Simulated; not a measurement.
# Ba2Ti2O6, r2SCAN: a self-consistent calculation at fixed positions

Program: an electronic-structure code (development build), plane waves with its own PAW datasets. The cell matches entry 9016152 of the Crystallography Open Database, at 1.017 times its volume per atom.

## Input

Lengths are in Å, energies in eV and positions fractional. Keys for the starting density, mixing and convergence are left out.

```yaml
crystal:
  lattice:
    - [8.0538022, 0.0, 0.0]
    - [0.01145457, 4.02688099, 0.0]
    - [0.01145457, 0.0114244, 4.02687093]
  atoms:
    - { symbol: Ba, position: [0.0, 0.0, 0.0] }
    - { symbol: Ba, position: [0.5, 0.0, 0.0] }
    - { symbol: Ti, position: [0.24225, 0.4845, 0.4845] }
    - { symbol: Ti, position: [0.74225, 0.4845, 0.4845] }
    - { symbol: O, position: [0.2543, 0.5086, 0.0175] }
    - { symbol: O, position: [0.7543, 0.5086, 0.0175] }
    - { symbol: O, position: [0.00875, 0.5086, 0.5086] }
    - { symbol: O, position: [0.50875, 0.5086, 0.5086] }
    - { symbol: O, position: [0.2543, 0.0175, 0.5086] }
    - { symbol: O, position: [0.7543, 0.0175, 0.5086] }
kpoints:
  mp_grid: { grid: [3, 5, 5], shift: [0.5, 0.5, 0.5] }
magnetization:
  spin_polarized: false
scf:
  occupations: { method: fermi_dirac, width: 0.031 }
hamiltonian:
  pseudopotentials: { kind: paw }
  xc: r2scan
basis:
  ecutwfc: 500
```

## Result

- Free energy: -20367.6671 eV per cell, -2036.7667 eV per atom (its zero depends on the PAW datasets)
- Energy extrapolated to zero smearing: -20367.6671 eV per cell
- Valence electrons: 80
- k-points at the start of the run: 24
- Spin: not polarised

Electrons near each atom are the smooth valence density's integral over a sphere (radii in Å: Ba 1.40, Ti 1.40, O 0.95). The spheres may overlap, only waves up to 11 Å⁻¹ are summed, and the values aren't ionic charges.

| Atom | Electrons |
|---|---|
| Ba 1 | 7.43 |
| Ba 2 | 7.43 |
| Ti 3 | 11.79 |
| Ti 4 | 11.79 |
| O 5 | 5.74 |
| O 6 | 5.74 |
| O 7 | 5.74 |
| O 8 | 5.74 |
| O 9 | 5.74 |
| O 10 | 5.74 |

Long-wave Fourier components of the smooth valence density, as its integral over the cell times exp(-iG·r), in electrons:

| h k l | d, Å | Re | Im |
|---|---|---|---|
| 2 0 0 | 4.027 | -17.0 | -1.74 |
| 0 0 1 | 4.027 | -17.0 | -1.74 |
| 0 1 0 | 4.027 | -17.0 | -1.74 |
| 0 1 1 | 2.852 | 11.0 | 4.68 |
| 2 0 1 | 2.852 | 11.0 | 4.68 |
| 2 1 0 | 2.852 | 11.0 | 4.68 |
| 2 0 -1 | 2.843 | 11.1 | 0.00 |
| 2 -1 0 | 2.843 | 11.1 | 0.00 |
| 0 1 -1 | 2.843 | 11.1 | 0.00 |
| 2 1 1 | 2.332 | 14.4 | -8.21 |
| 2 -1 -1 | 2.323 | 14.3 | 2.75 |
| 2 1 -1 | 2.323 | 14.3 | -2.75 |
| 2 -1 1 | 2.323 | 14.3 | -2.75 |
| 4 0 0 | 2.013 | 29.6 | -0.87 |

This state isn't known to be the ground state.
